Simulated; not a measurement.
# Ag8Sm4, PBE: a self-consistent calculation at fixed positions

Program: an electronic-structure code (development build), plane waves with its own PAW datasets. The cell is disordered. It was generated, and needn't be a real material.

## Input

Lengths are in Å, energies in eV and positions fractional. Keys for the starting density, mixing and convergence are left out.

```yaml
crystal:
  lattice:
    - [6.014994, -0.329189, -1.306053]
    - [-0.172443, 7.48629, 0.58214]
    - [-0.399809, -0.5252, 6.309482]
  atoms:
    - { symbol: Ag, position: [0.797212, 0.372277, 0.501507] }
    - { symbol: Ag, position: [0.852495, 0.494993, 0.925214] }
    - { symbol: Ag, position: [0.436135, 0.952909, 0.690351] }
    - { symbol: Ag, position: [0.485589, 0.300306, 0.71712] }
    - { symbol: Ag, position: [0.554006, 0.66043, 0.155317] }
    - { symbol: Ag, position: [0.535417, 0.628235, 0.608363] }
    - { symbol: Ag, position: [0.115982, 0.264599, 0.826915] }
    - { symbol: Ag, position: [0.150447, 0.740028, 0.389552] }
    - { symbol: Sm, position: [0.803934, 0.936499, 0.495914] }
    - { symbol: Sm, position: [0.372039, 0.161438, 0.266669] }
    - { symbol: Sm, position: [0.134608, 0.82619, 0.942607] }
    - { symbol: Sm, position: [0.800774, 0.120654, 0.056884] }
kpoints:
  mp_grid: { grid: [3, 3, 3], shift: [0.5, 0.5, 0.5] }
magnetization:
  spin_polarized: false
scf:
  occupations: { method: fermi_dirac }
  lower_state_search: "off"
hamiltonian:
  pseudopotentials: { kind: paw }
  xc: pbe
basis:
  ecutwfc: 420
```

## Result

- Free energy: -93681.7255 eV per cell, -7806.8105 eV per atom (its zero depends on the PAW datasets)
- Energy extrapolated to zero smearing: -93680.1925 eV per cell
- Valence electrons: 216
- k-points at the start of the run: 14
- Spin: not polarised

Electrons near each atom are the smooth valence density's integral over a sphere (radii in Å: Ag 1.40, Sm 1.40). The spheres may overlap, only waves up to 11 Å⁻¹ are summed, and the values aren't ionic charges.

| Atom | Electrons |
|---|---|
| Ag 1 | 18.13 |
| Ag 2 | 18.20 |
| Ag 3 | 18.30 |
| Ag 4 | 18.35 |
| Ag 5 | 17.96 |
| Ag 6 | 18.22 |
| Ag 7 | 18.23 |
| Ag 8 | 18.11 |
| Sm 9 | 13.84 |
| Sm 10 | 13.80 |
| Sm 11 | 13.82 |
| Sm 12 | 13.85 |

Long-wave Fourier components of the smooth valence density, as its integral over the cell times exp(-iG·r), in electrons:

| h k l | d, Å | Re | Im |
|---|---|---|---|
| 0 1 0 | 7.476 | -5.55 | -0.85 |
| 0 0 1 | 6.109 | -10.2 | 27.6 |
| 1 0 0 | 5.911 | -19.1 | 11.6 |
| 1 0 -1 | 4.969 | 19.3 | 3.53 |
| 1 -1 0 | 4.871 | -10.4 | -16.2 |
| 0 1 -1 | 4.801 | -24.6 | -3.69 |
| 0 1 1 | 4.663 | 20.2 | -16.1 |
| 1 1 0 | 4.433 | 11.7 | -28.1 |
| 1 -1 -1 | 4.252 | 0.53 | 3.93 |
| 1 1 -1 | 4.034 | -23.7 | 3.75 |
| 1 0 1 | 3.771 | 23.3 | -11.1 |
| 0 2 0 | 3.738 | -23.7 | 1.48 |
| 1 -1 1 | 3.481 | 8.08 | 2.43 |
| 1 -2 0 | 3.307 | -1.19 | 12.8 |

This state isn't known to be the ground state.
